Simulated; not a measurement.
# Tm2Se6Lu2, PBE: a self-consistent calculation at fixed positions

Program: an electronic-structure code (development build), plane waves with its own PAW datasets. The cell is a known structure type with other elements put in, then strained and with its atoms displaced. It was generated, and needn't be a real material.

## Input

Lengths are in Å, energies in eV and positions fractional. Keys for the starting density, mixing and convergence are left out.

```yaml
crystal:
  lattice:
    - [3.915177, -0.126659, -0.042951]
    - [2.163466, -6.476872, -0.055951]
    - [0.105559, -0.052127, -9.48367]
  atoms:
    - { symbol: Tm, position: [0.782801, 0.480538, 0.755335] }
    - { symbol: Tm, position: [0.324461, 0.447705, 0.278976] }
    - { symbol: Se, position: [0.244921, 0.346063, 0.948509] }
    - { symbol: Se, position: [0.691293, 0.68592, 0.396892] }
    - { symbol: Se, position: [0.723873, 0.694513, 0.074328] }
    - { symbol: Se, position: [0.450638, 0.295289, 0.580577] }
    - { symbol: Lu, position: [0.924497, 0.026337, 0.01362] }
    - { symbol: Lu, position: [0.050613, 0.030758, 0.499925] }
    - { symbol: Se, position: [0.011684, 0.890181, 0.726784] }
    - { symbol: Se, position: [0.940156, 0.161886, 0.257813] }
kpoints:
  mp_grid: { grid: [5, 3, 2], shift: [0.0, 0.5, 0.0] }
magnetization:
  spin_polarized: false
scf:
  occupations: { method: fermi_dirac }
  lower_state_search: "off"
hamiltonian:
  pseudopotentials: { kind: paw }
  xc: pbe
basis:
  ecutwfc: 420
```

## Result

- Free energy: -88114.9184 eV per cell, -8811.4918 eV per atom (its zero depends on the PAW datasets)
- Energy extrapolated to zero smearing: -88114.4929 eV per cell
- Valence electrons: 192
- k-points at the start of the run: 16
- Spin: not polarised

Electrons near each atom are the smooth valence density's integral over a sphere (radii in Å: Tm 1.40, Se 1.40, Lu 1.40). The spheres may overlap, only waves up to 11 Å⁻¹ are summed, and the values aren't ionic charges.

| Atom | Electrons |
|---|---|
| Tm 1 | 20.90 |
| Tm 2 | 20.99 |
| Se 3 | 15.19 |
| Se 4 | 15.09 |
| Se 5 | 15.02 |
| Se 6 | 15.26 |
| Lu 7 | 22.89 |
| Lu 8 | 23.22 |
| Se 9 | 15.21 |
| Se 10 | 15.48 |

Long-wave Fourier components of the smooth valence density, as its integral over the cell times exp(-iG·r), in electrons:

| h k l | d, Å | Re | Im |
|---|---|---|---|
| 0 0 1 | 9.482 | -3.75 | -5.68 |
| 0 1 0 | 6.403 | 0.14 | -19.2 |
| 0 1 1 | 5.331 | -4.21 | 4.65 |
| 0 1 -1 | 5.282 | -2.10 | 1.86 |
| 0 0 2 | 4.741 | 7.57 | 0.86 |
| 0 1 2 | 3.828 | 43.2 | -16.0 |
| 1 1 0 | 3.807 | 25.9 | 0.51 |
| 0 1 -2 | 3.792 | 44.3 | 14.3 |
| 1 0 0 | 3.673 | 36.6 | 15.4 |
| 1 1 1 | 3.562 | -8.37 | 8.87 |
| 1 1 -1 | 3.504 | -17.3 | 6.29 |
| 1 0 1 | 3.445 | 2.01 | 19.2 |
| 1 0 -1 | 3.405 | 17.8 | 2.61 |
| 0 2 0 | 3.202 | 28.9 | 3.76 |

This state isn't known to be the ground state.
